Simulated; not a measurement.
# Yb3Os6Si6, r2SCAN: a self-consistent calculation at fixed positions

Program: an electronic-structure code (development build), plane waves with its own PAW datasets. The cell is a slab in vacuum. It was generated, and needn't be a real material.

## Input

Lengths are in Å, energies in eV and positions fractional. Keys for the starting density, mixing and convergence are left out.

```yaml
crystal:
  lattice:
    - [4.125846, 0.0, 0.0]
    - [2.084393, -5.209826, 0.0]
    - [0.0, 0.0, 27.57827994]
  atoms:
    - { symbol: Yb, position: [0.874644, 0.250433, 0.4229477] }
    - { symbol: Yb, position: [0.746473, 0.579202, 0.54819749] }
    - { symbol: Yb, position: [0.540789, 0.905316, 0.69178643] }
    - { symbol: Os, position: [0.742695, 0.518265, 0.30821357] }
    - { symbol: Os, position: [0.604099, 0.849298, 0.44919307] }
    - { symbol: Os, position: [0.429228, 0.147405, 0.58219407] }
    - { symbol: Os, position: [0.156256, 0.681176, 0.37720825] }
    - { symbol: Os, position: [0.95505, 0.001373, 0.52182442] }
    - { symbol: Os, position: [0.859249, 0.309423, 0.6543845] }
    - { symbol: Si, position: [0.309842, 0.331553, 0.32457295] }
    - { symbol: Si, position: [0.182092, 0.645487, 0.46176961] }
    - { symbol: Si, position: [0.035541, 0.908715, 0.60502846] }
    - { symbol: Si, position: [0.561305, 0.895556, 0.36469436] }
    - { symbol: Si, position: [0.377964, 0.227466, 0.50422096] }
    - { symbol: Si, position: [0.244866, 0.517331, 0.63722839] }
kpoints:
  mp_grid: { grid: [5, 4, 1], shift: [0.5, 0.5, 0.0] }
magnetization:
  spin_polarized: false
scf:
  occupations: { method: gaussian, width: 0.028 }
  lower_state_search: standard
hamiltonian:
  pseudopotentials: { kind: paw }
  xc: r2scan
efield:
  axis: 3
  dipole_correction: true
basis:
  ecutwfc: 500
```

## Result

- Free energy: -113638.8865 eV per cell, -7575.9258 eV per atom (its zero depends on the PAW datasets)
- Energy extrapolated to zero smearing: -113638.8832 eV per cell
- Valence electrons: 192
- k-points at the start of the run: 10
- Spin: not polarised

Electrons near each atom are the smooth valence density's integral over a sphere (radii in Å: Yb 1.40, Os 1.40, Si 1.40). The spheres may overlap, only waves up to 11 Å⁻¹ are summed, and the values aren't ionic charges.

| Atom | Electrons |
|---|---|
| Yb 1 | 22.06 |
| Yb 2 | 22.12 |
| Yb 3 | 21.96 |
| Os 4 | 14.86 |
| Os 5 | 15.27 |
| Os 6 | 15.25 |
| Os 7 | 15.18 |
| Os 8 | 15.27 |
| Os 9 | 14.93 |
| Si 10 | 3.93 |
| Si 11 | 4.23 |
| Si 12 | 4.08 |
| Si 13 | 4.00 |
| Si 14 | 4.36 |
| Si 15 | 3.96 |

Long-wave Fourier components of the smooth valence density, as its integral over the cell times exp(-iG·r), in electrons:

| h k l | d, Å | Re | Im |
|---|---|---|---|
| 0 0 1 | 27.578 | -141 | 8.60 |
| 0 0 2 | 13.789 | 38.6 | -5.69 |
| 0 0 3 | 9.193 | 23.7 | -5.35 |
| 0 0 4 | 6.895 | -16.5 | 9.56 |
| 0 0 5 | 5.516 | -9.80 | 2.02 |
| 0 1 0 | 5.210 | 3.32 | 2.35 |
| 0 1 1 | 5.119 | -0.39 | 25.8 |
| 0 1 -1 | 5.119 | -8.00 | -23.9 |
| 0 1 2 | 4.874 | -1.65 | -20.1 |
| 0 1 -2 | 4.874 | 14.8 | 11.0 |
| 0 0 6 | 4.596 | 2.10 | -21.2 |
| 0 1 3 | 4.532 | -1.85 | -17.5 |
| 0 1 -3 | 4.532 | -16.8 | 16.2 |
| 0 1 4 | 4.157 | 14.0 | 45.0 |

This state isn't known to be the ground state.
